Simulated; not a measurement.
# Li3GdBi2, PBEsol: a self-consistent calculation at fixed positions

Program: an electronic-structure code (development build), plane waves with its own PAW datasets. The cell is strained, with displaced atoms. It was generated, and needn't be a real material.

## Input

Lengths are in Å, energies in eV and positions fractional. Keys for the starting density, mixing and convergence are left out.

```yaml
crystal:
  lattice:
    - [4.496643, 0.041161, 0.069635]
    - [-2.212675, 3.979438, 0.020028]
    - [0.11048, 0.100478, 7.267908]
  atoms:
    - { symbol: Li, position: [0.312218, 0.645583, 0.64681] }
    - { symbol: Li, position: [0.602683, 0.330359, 0.348546] }
    - { symbol: Li, position: [0.021121, 0.028801, 0.508078] }
    - { symbol: Gd, position: [0.992451, 0.021002, 0.029082] }
    - { symbol: Bi, position: [0.315354, 0.608923, 0.21191] }
    - { symbol: Bi, position: [0.646849, 0.286968, 0.785606] }
kpoints:
  mp_grid: { grid: [5, 5, 3], shift: [0.5, 0.5, 0.0] }
magnetization:
  spin_polarized: false
scf:
  occupations: { method: fermi_dirac, width: 0.1221 }
  lower_state_search: "off"
hamiltonian:
  pseudopotentials: { kind: paw }
  xc: pbesol
basis:
  ecutwfc: 420
```

## Result

- Free energy: -34317.3845 eV per cell, -5719.5641 eV per atom (its zero depends on the PAW datasets)
- Energy extrapolated to zero smearing: -34316.8431 eV per cell
- Valence electrons: 57
- k-points at the start of the run: 38
- Spin: not polarised

Electrons near each atom are the smooth valence density's integral over a sphere (radii in Å: Li 1.40, Gd 1.40, Bi 1.40). The spheres may overlap, only waves up to 11 Å⁻¹ are summed, and the values aren't ionic charges.

| Atom | Electrons |
|---|---|
| Li 1 | 2.71 |
| Li 2 | 2.86 |
| Li 3 | 2.53 |
| Gd 4 | 16.00 |
| Bi 5 | 13.15 |
| Bi 6 | 13.03 |

Long-wave Fourier components of the smooth valence density, as its integral over the cell times exp(-iG·r), in electrons:

| h k l | d, Å | Re | Im |
|---|---|---|---|
| 0 0 1 | 7.263 | 16.1 | -2.78 |
| 0 1 0 | 3.998 | 2.17 | -5.81 |
| 1 0 0 | 3.948 | 2.13 | -1.59 |
| 1 -1 0 | 3.889 | 4.09 | 4.06 |
| 0 0 2 | 3.632 | -5.02 | -4.86 |
| 0 1 1 | 3.544 | 20.4 | 0.95 |
| 1 0 1 | 3.528 | -3.90 | -2.37 |
| 0 1 -1 | 3.463 | -2.65 | -4.35 |
| 1 -1 1 | 3.447 | 21.0 | -3.24 |
| 1 0 -1 | 3.412 | 21.3 | 3.96 |
| 1 -1 -1 | 3.410 | -4.40 | 8.38 |
| 1 0 2 | 2.728 | 9.86 | -3.90 |
| 0 1 2 | 2.725 | 24.8 | -0.70 |
| 1 -1 2 | 2.672 | 25.3 | -3.25 |

This state isn't known to be the ground state.
